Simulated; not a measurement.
# PSe, r2SCAN: a self-consistent calculation at fixed positions

Program: an electronic-structure code (development build), plane waves with its own PAW datasets. The system is an isolated atom, molecule or cluster in a periodic box.

## Input

Lengths are in Å, energies in eV and positions fractional. Keys for the starting density, mixing and convergence are left out.

```yaml
crystal:
  lattice:
    - [8.502124, 0.0, 0.0]
    - [0.0, 12.671853, 0.0]
    - [0.0, 0.0, 9.462726]
  atoms:
    - { symbol: P, position: [0.082862, 0.901942, 0.599506] }
    - { symbol: Se, position: [0.060037, 0.716101, 0.688869] }
kpoints:
  mp_grid: { grid: [1, 1, 1], shift: [0.0, 0.0, 0.0] }
magnetization:
  spin_polarized: false
scf:
  occupations: { method: fermi_dirac }
  lower_state_search: "off"
hamiltonian:
  pseudopotentials: { kind: paw }
  xc: r2scan
basis:
  ecutwfc: 500
```

## Result

- Free energy: -6233.5603 eV per cell, -3116.7801 eV per atom (its zero depends on the PAW datasets)
- Energy extrapolated to zero smearing: -6233.4478 eV per cell
- Valence electrons: 21
- k-points at the start of the run: 1
- Spin: not polarised

Electrons near each atom are the smooth valence density's integral over a sphere (radii in Å: P 1.39, Se 1.40). The spheres may overlap, only waves up to 11 Å⁻¹ are summed, and the values aren't ionic charges.

| Atom | Electrons |
|---|---|
| P 1 | 3.79 |
| Se 2 | 14.63 |

Long-wave Fourier components of the smooth valence density, as its integral over the cell times exp(-iG·r), in electrons:

| h k l | d, Å | Re | Im |
|---|---|---|---|
| 0 1 0 | 12.672 | 0.49 | 18.0 |
| 0 0 1 | 9.463 | -9.30 | 16.8 |
| 1 0 0 | 8.502 | 17.8 | -7.70 |
| 0 1 1 | 7.582 | -16.5 | -8.33 |
| 0 1 -1 | 7.582 | 13.4 | -6.54 |
| 1 1 0 | 7.060 | 6.46 | 15.0 |
| 1 -1 0 | 7.060 | -6.51 | -15.9 |
| 0 2 0 | 6.336 | -12.0 | -2.27 |
| 1 0 1 | 6.324 | -1.68 | 17.9 |
| 1 0 -1 | 6.324 | -13.8 | -10.9 |
| 1 1 1 | 5.659 | -16.9 | -1.25 |
| 1 1 -1 | 5.659 | 9.34 | -9.82 |
| 1 -1 1 | 5.659 | 14.5 | 0.69 |
| 1 -1 -1 | 5.659 | -11.0 | 13.4 |

This state isn't known to be the ground state.
